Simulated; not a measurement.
# Rh2SmGe2, PBE: a self-consistent calculation at fixed positions

Program: an electronic-structure code (development build), plane waves with its own PAW datasets. The cell matches entry 1538020 of the Crystallography Open Database, at 1.045 times its volume per atom.

## Input

Lengths are in Å, energies in eV and positions fractional. Keys for the starting density, mixing and convergence are left out.

```yaml
crystal:
  lattice:
    - [-2.09304872, 2.09304872, 5.22881626]
    - [2.09304872, -2.09304872, 5.22881626]
    - [2.09304872, 2.09304872, -5.22881626]
  atoms:
    - { symbol: Rh, position: [0.75, 0.25, 0.5] }
    - { symbol: Rh, position: [0.25, 0.75, 0.5] }
    - { symbol: Sm, position: [0.0, 0.0, 0.0] }
    - { symbol: Ge, position: [0.375, 0.375, 0.0] }
    - { symbol: Ge, position: [0.625, 0.625, 0.0] }
kpoints:
  mp_grid: { grid: [5, 5, 6], shift: [0.0, 0.0, 0.0] }
magnetization:
  spin_polarized: true
scf:
  occupations: { method: tetrahedron }
hamiltonian:
  pseudopotentials: { kind: paw }
  xc: pbe
basis:
  ecutwfc: 420
```

## Result

- Free energy: -29644.4545 eV per cell, -5928.8909 eV per atom (its zero depends on the PAW datasets)
- Valence electrons: 78
- k-points at the start of the run: 76 (the crystal's symmetry wasn't imposed)
- Spin: collinear
- Total spin moment of the cell: about 5.8 μB

Electrons near each atom are the smooth valence density's integral over a sphere (radii in Å: Rh 1.40, Sm 1.40, Ge 1.40). The spheres may overlap, only waves up to 11 Å⁻¹ are summed, and the values aren't ionic charges. The spin moments are the program's own, from other spheres that don't overlap.

| Atom | Electrons | Spin moment, μB |
|---|---|---|
| Rh 1 | 16.44 | 0.00 |
| Rh 2 | 16.44 | 0.00 |
| Sm 3 | 13.73 | 5.60 |
| Ge 4 | 13.35 | -0.01 |
| Ge 5 | 13.35 | -0.01 |

Long-wave Fourier components of the smooth valence density, as its integral over the cell times exp(-iG·r), in electrons:

| h k l | d, Å | Re | Im |
|---|---|---|---|
| 1 1 -1 | 5.229 | -16.3 | 0.00 |
| 0 1 0 | 3.886 | -4.77 | 0.00 |
| 0 1 -1 | 3.886 | -4.77 | 0.00 |
| 1 0 0 | 3.886 | -4.77 | 0.00 |
| 1 0 -1 | 3.886 | -4.77 | 0.00 |
| 0 0 1 | 2.960 | 6.57 | 0.00 |
| 1 -1 0 | 2.960 | 6.57 | 0.00 |
| 1 2 -2 | 2.679 | 20.5 | 0.00 |
| 1 2 -1 | 2.679 | 20.5 | 0.00 |
| 2 1 -2 | 2.679 | 20.5 | 0.00 |
| 2 1 -1 | 2.679 | 20.5 | 0.00 |
| 2 2 -2 | 2.614 | 8.38 | 0.00 |
| 0 2 -1 | 2.576 | 25.9 | 0.00 |
| 1 1 0 | 2.576 | 25.9 | 0.00 |

This state isn't known to be the ground state. An open f shell has many self-consistent states, and a run often ends in a higher one.
